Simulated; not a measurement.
# Pd2Se2, a composed functional: a self-consistent calculation at fixed positions

Program: an electronic-structure code (development build), plane waves with its own PAW datasets. The cell is a known structure type with other elements put in, then strained and with its atoms displaced. It was generated, and needn't be a real material.

## Input

Lengths are in Å, energies in eV and positions fractional. Keys for the starting density, mixing and convergence are left out.

```yaml
crystal:
  lattice:
    - [4.231796, -0.001425, 0.125132]
    - [-2.117132, 3.536382, -0.081557]
    - [0.201852, -0.035374, 6.771318]
  atoms:
    - { symbol: Pd, position: [0.33178, 0.671392, 0.990953] }
    - { symbol: Pd, position: [0.664025, 0.348119, 0.500436] }
    - { symbol: Se, position: [0.357756, 0.664217, 0.367239] }
    - { symbol: Se, position: [0.700656, 0.366959, 0.889974] }
kpoints:
  mp_grid: { grid: [3, 3, 2], shift: [0, 0, 0] }
magnetization:
  spin_polarized: false
scf:
  occupations: { method: fermi_dirac }
hamiltonian:
  pseudopotentials: { kind: paw }
  xc: { preset: r2scan0, exx: 0.103 }
basis:
  ecutwfc: 500
```

## Result

The hybrid ran on the mesh above. Its free energy and density were then corrected to a 5×5×3 mesh, by adding the change that an r2SCAN run showed between the two meshes.

- Free energy: -24925.9745 eV per cell, -6231.4936 eV per atom (its zero depends on the PAW datasets)
- Valence electrons: 68
- k-points at the start of the run: 10
- Spin: not polarised

Electrons near each atom are the smooth valence density's integral over a sphere (radii in Å: Pd 1.40, Se 1.40). The spheres may overlap, only waves up to 11 Å⁻¹ are summed, and the values aren't ionic charges.

| Atom | Electrons |
|---|---|
| Pd 1 | 17.26 |
| Pd 2 | 17.16 |
| Se 3 | 14.94 |
| Se 4 | 15.03 |

Long-wave Fourier components of the smooth valence density, as the integral over the cell of the density times exp(-iG·r), in electrons:

| h k l | d, Å | Re | Im |
|---|---|---|---|
| 0 0 1 | 6.762 | 1.41 | -0.54 |
| 1 -1 0 | 3.628 | -22.6 | -0.09 |
| 1 0 0 | 3.627 | -24.5 | 1.94 |
| 0 1 0 | 3.535 | -27.7 | 2.17 |
| 0 0 2 | 3.381 | 26.2 | 24.3 |
| 1 -1 1 | 3.275 | 10.3 | 5.91 |
| 1 0 1 | 3.259 | -10.5 | -4.30 |
| 0 1 -1 | 3.147 | -12.4 | 8.51 |
| 1 0 -1 | 3.138 | 14.9 | -9.43 |
| 1 -1 -1 | 3.124 | -16.5 | 7.80 |
| 0 1 1 | 3.120 | 11.1 | 6.71 |
| 1 -1 2 | 2.546 | -11.8 | -11.8 |
| 1 0 2 | 2.531 | -10.5 | -7.03 |
| 0 1 -2 | 2.457 | -8.71 | 9.90 |

This state isn't known to be the ground state.
